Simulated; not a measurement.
# Yb4Ir4, PBE: a self-consistent calculation at fixed positions

Program: an electronic-structure code (development build), plane waves with its own PAW datasets. The cell is a known structure type with other elements put in, then strained and with its atoms displaced. It was generated, and needn't be a real material.

## Input

Lengths are in Å, energies in eV and positions fractional. Keys for the starting density, mixing and convergence are left out.

```yaml
crystal:
  lattice:
    - [7.176415, -0.030044, -0.012261]
    - [-0.017708, 4.237195, -0.004581]
    - [-0.00949, -0.006015, 5.426387]
  atoms:
    - { symbol: Yb, position: [0.185213, 0.220665, 0.082067] }
    - { symbol: Yb, position: [0.310848, 0.743807, 0.615722] }
    - { symbol: Yb, position: [0.688297, 0.247252, 0.373801] }
    - { symbol: Yb, position: [0.802883, 0.738386, 0.894027] }
    - { symbol: Ir, position: [0.064699, 0.265676, 0.639926] }
    - { symbol: Ir, position: [0.449428, 0.712805, 0.132874] }
    - { symbol: Ir, position: [0.528534, 0.266589, 0.897771] }
    - { symbol: Ir, position: [0.96394, 0.728407, 0.375573] }
kpoints:
  mp_grid: { grid: [3, 4, 4], shift: [0.5, 0.0, 0.5] }
magnetization:
  spin_polarized: false
scf:
  occupations: { method: fermi_dirac }
  lower_state_search: "off"
hamiltonian:
  pseudopotentials: { kind: paw }
  xc: pbe
basis:
  ecutwfc: 420
```

## Result

- Free energy: -102923.3058 eV per cell, -12865.4132 eV per atom (its zero depends on the PAW datasets)
- Energy extrapolated to zero smearing: -102922.9454 eV per cell
- Valence electrons: 164
- k-points at the start of the run: 24
- Spin: not polarised

Electrons near each atom are the smooth valence density's integral over a sphere (radii in Å: Yb 1.40, Ir 1.40). The spheres may overlap, only waves up to 11 Å⁻¹ are summed, and the values aren't ionic charges.

| Atom | Electrons |
|---|---|
| Yb 1 | 22.33 |
| Yb 2 | 22.27 |
| Yb 3 | 22.15 |
| Yb 4 | 22.16 |
| Ir 5 | 16.14 |
| Ir 6 | 16.22 |
| Ir 7 | 16.24 |
| Ir 8 | 16.05 |

Long-wave Fourier components of the smooth valence density, as its integral over the cell times exp(-iG·r), in electrons:

| h k l | d, Å | Re | Im |
|---|---|---|---|
| 1 0 0 | 7.176 | -1.24 | -4.17 |
| 0 0 1 | 5.426 | 6.13 | 0.51 |
| 1 0 -1 | 4.335 | -19.3 | -2.22 |
| 1 0 1 | 4.321 | -6.53 | 2.43 |
| 0 1 0 | 4.237 | -5.69 | -0.08 |
| 1 -1 0 | 3.662 | 3.73 | -2.82 |
| 1 1 0 | 3.635 | 0.73 | -2.45 |
| 2 0 0 | 3.588 | -14.0 | -2.69 |
| 0 1 -1 | 3.343 | 13.7 | -2.78 |
| 0 1 1 | 3.336 | -11.3 | -5.99 |
| 1 -1 1 | 3.036 | 40.2 | 1.17 |
| 1 -1 -1 | 3.035 | 48.2 | -7.38 |
| 1 1 -1 | 3.025 | -37.8 | 2.86 |
| 1 1 1 | 3.015 | -32.7 | -11.2 |

This state isn't known to be the ground state.
